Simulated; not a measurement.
# Cu4Yb4Ge4, PBE: a self-consistent calculation at fixed positions

Program: an electronic-structure code (development build), plane waves with its own PAW datasets. The cell is strained, with displaced atoms. It was generated, and needn't be a real material.

## Input

Lengths are in Å, energies in eV and positions fractional. Keys for the starting density, mixing and convergence are left out.

```yaml
crystal:
  lattice:
    - [6.33673, 3.82171, -0.001125]
    - [-2.126056, 3.845635, 0.005549]
    - [2.099762, 3.841157, 7.328974]
  atoms:
    - { symbol: Cu, position: [0.325934, 0.609985, 0.709651] }
    - { symbol: Cu, position: [0.797732, 0.177405, 0.698639] }
    - { symbol: Cu, position: [0.240469, 0.842811, 0.218091] }
    - { symbol: Cu, position: [0.713025, 0.373996, 0.247578] }
    - { symbol: Yb, position: [0.033411, 0.03568, 0.965542] }
    - { symbol: Yb, position: [0.497319, 0.54252, 0.003018] }
    - { symbol: Yb, position: [0.235108, 0.25805, 0.521599] }
    - { symbol: Yb, position: [0.709453, 0.73212, 0.549783] }
    - { symbol: Ge, position: [0.010849, 0.362752, 0.272942] }
    - { symbol: Ge, position: [0.530298, 0.855848, 0.292907] }
    - { symbol: Ge, position: [0.453009, 0.097467, 0.777306] }
    - { symbol: Ge, position: [0.900694, 0.61948, 0.786648] }
kpoints:
  mp_grid: { grid: [3, 4, 3], shift: [0.0, 0.5, 0.5] }
magnetization:
  spin_polarized: false
scf:
  occupations: { method: fermi_dirac }
  lower_state_search: "off"
hamiltonian:
  pseudopotentials: { kind: paw }
  xc: pbe
basis:
  ecutwfc: 420
```

## Result

- Free energy: -98865.1553 eV per cell, -8238.7629 eV per atom (its zero depends on the PAW datasets)
- Energy extrapolated to zero smearing: -98864.8584 eV per cell
- Valence electrons: 228
- k-points at the start of the run: 18
- Spin: not polarised

Electrons near each atom are the smooth valence density's integral over a sphere (radii in Å: Cu 1.40, Yb 1.40, Ge 1.40). The spheres may overlap, only waves up to 11 Å⁻¹ are summed, and the values aren't ionic charges.

| Atom | Electrons |
|---|---|
| Cu 1 | 18.63 |
| Cu 2 | 18.76 |
| Cu 3 | 18.54 |
| Cu 4 | 18.59 |
| Yb 5 | 22.02 |
| Yb 6 | 22.12 |
| Yb 7 | 22.06 |
| Yb 8 | 22.20 |
| Ge 9 | 12.93 |
| Ge 10 | 13.02 |
| Ge 11 | 13.22 |
| Ge 12 | 13.06 |

Long-wave Fourier components of the smooth valence density, as the integral over the cell of the density times exp(-iG·r), in electrons:

| h k l | d, Å | Re | Im |
|---|---|---|---|
| 0 0 1 | 7.327 | -5.78 | 13.1 |
| 1 0 0 | 6.603 | -11.6 | 0.56 |
| 1 0 1 | 6.601 | -1.09 | -6.33 |
| 0 1 1 | 4.209 | 6.49 | 8.38 |
| 0 1 0 | 4.203 | -10.3 | 0.04 |
| 1 0 -1 | 4.076 | 9.03 | -7.87 |
| 1 0 2 | 4.075 | 3.08 | -2.51 |
| 1 1 1 | 3.840 | 22.4 | -13.2 |
| 1 -1 0 | 3.715 | 16.0 | 13.2 |
| 2 0 1 | 3.697 | 22.4 | -0.56 |
| 0 0 2 | 3.663 | -28.8 | -15.4 |
| 1 1 2 | 3.404 | -12.2 | -15.6 |
| 1 1 0 | 3.398 | 19.4 | -35.8 |
| 1 -1 -1 | 3.316 | 15.0 | -35.9 |

This state isn't known to be the ground state.
